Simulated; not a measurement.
# NH3, r2SCAN: a self-consistent calculation at fixed positions

Program: an electronic-structure code (development build), plane waves with its own PAW datasets. The system is an isolated atom, molecule or cluster in a periodic box.

## Input

Lengths are in Å, energies in eV and positions fractional. Keys for the starting density, mixing and convergence are left out.

```yaml
crystal:
  lattice:
    - [10.717749, 0.0, 0.0]
    - [0.0, 10.279091, 0.0]
    - [0.0, 0.0, 10.67669]
  atoms:
    - { symbol: "N", position: [0.501736804, 0.517263974, 0.49798953] }
    - { symbol: H, position: [0.435274029, 0.546150759, 0.563052072] }
    - { symbol: H, position: [0.564725971, 0.462379028, 0.551753955] }
    - { symbol: H, position: [0.464356533, 0.453849241, 0.436947928] }
kpoints:
  mp_grid: { grid: [1, 1, 1], shift: [0.0, 0.0, 0.0] }
magnetization:
  spin_polarized: false
scf:
  occupations: { method: fixed }
  lower_state_search: "off"
hamiltonian:
  pseudopotentials: { kind: paw }
  xc: r2scan
basis:
  ecutwfc: 500
```

## Result

- Free energy: -433.5987 eV per cell, -108.3997 eV per atom (its zero depends on the PAW datasets)
- Valence electrons: 8
- k-points at the start of the run: 1
- Spin: not polarised

Electrons near each atom are the smooth valence density's integral over a sphere (radii in Å: N 1.02, H 0.66). The spheres may overlap, only waves up to 11 Å⁻¹ are summed, and the values aren't ionic charges.

| Atom | Electrons |
|---|---|
| N 1 | 5.41 |
| H 2 | 0.93 |
| H 3 | 0.91 |
| H 4 | 0.99 |

Long-wave Fourier components of the smooth valence density, as its integral over the cell times exp(-iG·r), in electrons:

| h k l | d, Å | Re | Im |
|---|---|---|---|
| 1 0 0 | 10.718 | -7.58 | -0.09 |
| 0 0 1 | 10.677 | -7.56 | 0.16 |
| 0 1 0 | 10.279 | -7.55 | 0.43 |
| 1 0 1 | 7.564 | 7.14 | -0.06 |
| 1 0 -1 | 7.564 | 7.19 | 0.20 |
| 1 1 0 | 7.419 | 7.21 | -0.34 |
| 1 -1 0 | 7.419 | 7.10 | 0.50 |
| 0 1 1 | 7.405 | 7.09 | -0.58 |
| 0 1 -1 | 7.405 | 7.20 | -0.27 |
| 1 1 1 | 6.092 | -6.75 | 0.53 |
| 1 1 -1 | 6.092 | -6.91 | 0.16 |
| 1 -1 1 | 6.092 | -6.75 | -0.41 |
| 1 -1 -1 | 6.092 | -6.69 | -0.53 |
| 2 0 0 | 5.359 | 6.44 | 0.16 |

This state isn't known to be the ground state.
